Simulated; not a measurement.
# Ba2H2Br2, PBE: a self-consistent calculation at fixed positions

Program: an electronic-structure code (development build), plane waves with its own PAW datasets. The cell is strained, with displaced atoms. It was generated, and needn't be a real material.

## Input

Lengths are in Å, energies in eV and positions fractional. Keys for the starting density, mixing and convergence are left out.

```yaml
crystal:
  lattice:
    - [4.633294, 0.046257, 0.0716]
    - [0.046257, 4.614735, 0.004148]
    - [0.11653, 0.006752, 7.493844]
  atoms:
    - { symbol: Ba, position: [0.969116, 0.476809, 0.17072] }
    - { symbol: Ba, position: [0.44302, 0.962198, 0.803942] }
    - { symbol: H, position: [0.067523, 0.95452, 0.004832] }
    - { symbol: H, position: [0.53131, 0.468949, 0.985856] }
    - { symbol: Br, position: [0.026985, 0.497802, 0.675299] }
    - { symbol: Br, position: [0.424854, 0.967824, 0.298739] }
kpoints:
  mp_grid: { grid: [4, 4, 3], shift: [0.5, 0.0, 0.5] }
magnetization:
  spin_polarized: false
scf:
  occupations: { method: fermi_dirac, width: 0.0609 }
  lower_state_search: "off"
hamiltonian:
  pseudopotentials: { kind: paw }
  xc: pbe
basis:
  ecutwfc: 420
```

## Result

- Free energy: -17505.2551 eV per cell, -2917.5425 eV per atom (its zero depends on the PAW datasets)
- Energy extrapolated to zero smearing: -17505.2551 eV per cell
- Valence electrons: 36
- k-points at the start of the run: 24
- Spin: not polarised

Electrons near each atom are the smooth valence density's integral over a sphere (radii in Å: Ba 1.40, H 0.66, Br 1.40). The spheres may overlap, only waves up to 11 Å⁻¹ are summed, and the values aren't ionic charges.

| Atom | Electrons |
|---|---|
| Ba 1 | 7.34 |
| Ba 2 | 7.37 |
| H 3 | 0.67 |
| H 4 | 0.64 |
| Br 5 | 6.11 |
| Br 6 | 6.10 |

Long-wave Fourier components of the smooth valence density, as the integral over the cell of the density times exp(-iG·r), in electrons:

| h k l | d, Å | Re | Im |
|---|---|---|---|
| 0 0 1 | 7.491 | 4.02 | 0.20 |
| 1 0 0 | 4.631 | 0.64 | -4.28 |
| 0 1 0 | 4.614 | -0.22 | 1.56 |
| 1 0 1 | 3.995 | 1.31 | -1.03 |
| 0 1 1 | 3.931 | -1.01 | 1.05 |
| 0 1 -1 | 3.926 | 0.77 | -1.27 |
| 1 0 -1 | 3.886 | -1.29 | 2.18 |
| 0 0 2 | 3.746 | -10.1 | -1.83 |
| 1 1 0 | 3.302 | -11.4 | -5.28 |
| 1 -1 0 | 3.236 | -12.7 | -1.81 |
| 1 1 1 | 3.047 | -0.19 | -1.18 |
| 1 1 -1 | 2.996 | 2.49 | -0.77 |
| 1 -1 1 | 2.994 | -0.17 | -1.13 |
| 1 0 2 | 2.957 | 2.61 | -6.85 |

This state isn't known to be the ground state.
